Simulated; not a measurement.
# Ca2H2I2, a composed functional: a self-consistent calculation at fixed positions

Program: an electronic-structure code (development build), plane waves with its own PAW datasets. The cell matches entry 9009167 of the Crystallography Open Database, at 0.989 times its volume per atom.

## Input

Lengths are in Å, energies in eV and positions fractional. Keys for the starting density, mixing and convergence are left out.

```yaml
crystal:
  lattice:
    - [4.05552, 0.0, 0.0]
    - [0.0, 4.05552, 0.0]
    - [0.0, 0.0, 8.907003]
  atoms:
    - { symbol: Ca, position: [0.0, 0.5, 0.16] }
    - { symbol: Ca, position: [0.5, 0.0, 0.84] }
    - { symbol: H, position: [0.0, 0.0, 0.0] }
    - { symbol: H, position: [0.5, 0.5, 0.0] }
    - { symbol: I, position: [0.0, 0.5, 0.675] }
    - { symbol: I, position: [0.5, 0.0, 0.325] }
kpoints:
  mp_grid: { grid: [5, 5, 2], shift: [0.0, 0.0, 0.0] }
magnetization:
  spin_polarized: false
scf:
  occupations: { method: fermi_dirac }
  lower_state_search: "off"
hamiltonian:
  pseudopotentials: { kind: paw }
  xc: { exchange: r2scan, correlation: pbe }
basis:
  ecutwfc: 500
```

## Result

- Free energy: -18738.5503 eV per cell, -3123.0917 eV per atom (its zero depends on the PAW datasets)
- Energy extrapolated to zero smearing: -18738.5503 eV per cell
- Valence electrons: 56
- k-points at the start of the run: 12
- Spin: not polarised

Electrons near each atom are the smooth valence density's integral over a sphere (radii in Å: Ca 1.40, H 0.66, I 1.40). The spheres may overlap, only waves up to 11 Å⁻¹ are summed, and the values aren't ionic charges.

| Atom | Electrons |
|---|---|
| Ca 1 | 8.30 |
| Ca 2 | 8.30 |
| H 3 | 0.64 |
| H 4 | 0.64 |
| I 5 | 15.17 |
| I 6 | 15.17 |

Long-wave Fourier components of the smooth valence density, as its integral over the cell times exp(-iG·r), in electrons:

| h k l | d, Å | Re | Im |
|---|---|---|---|
| 0 0 1 | 8.907 | -2.68 | 0.00 |
| 0 0 2 | 4.454 | -19.6 | 0.00 |
| 0 1 1 | 3.691 | 0.00 | -10.3 |
| 0 1 -1 | 3.691 | 0.00 | 10.3 |
| 1 0 1 | 3.691 | 0.00 | 10.3 |
| 1 0 -1 | 3.691 | 0.00 | -10.3 |
| 0 1 2 | 2.998 | 0.00 | 26.5 |
| 0 1 -2 | 2.998 | 0.00 | -26.5 |
| 1 0 2 | 2.998 | 0.00 | -26.5 |
| 1 0 -2 | 2.998 | 0.00 | 26.5 |
| 0 0 3 | 2.969 | 10.3 | 0.00 |
| 1 1 0 | 2.868 | -28.5 | 0.00 |
| 1 -1 0 | 2.868 | -28.5 | 0.00 |
| 1 1 1 | 2.730 | 4.36 | 0.00 |

This state isn't known to be the ground state.
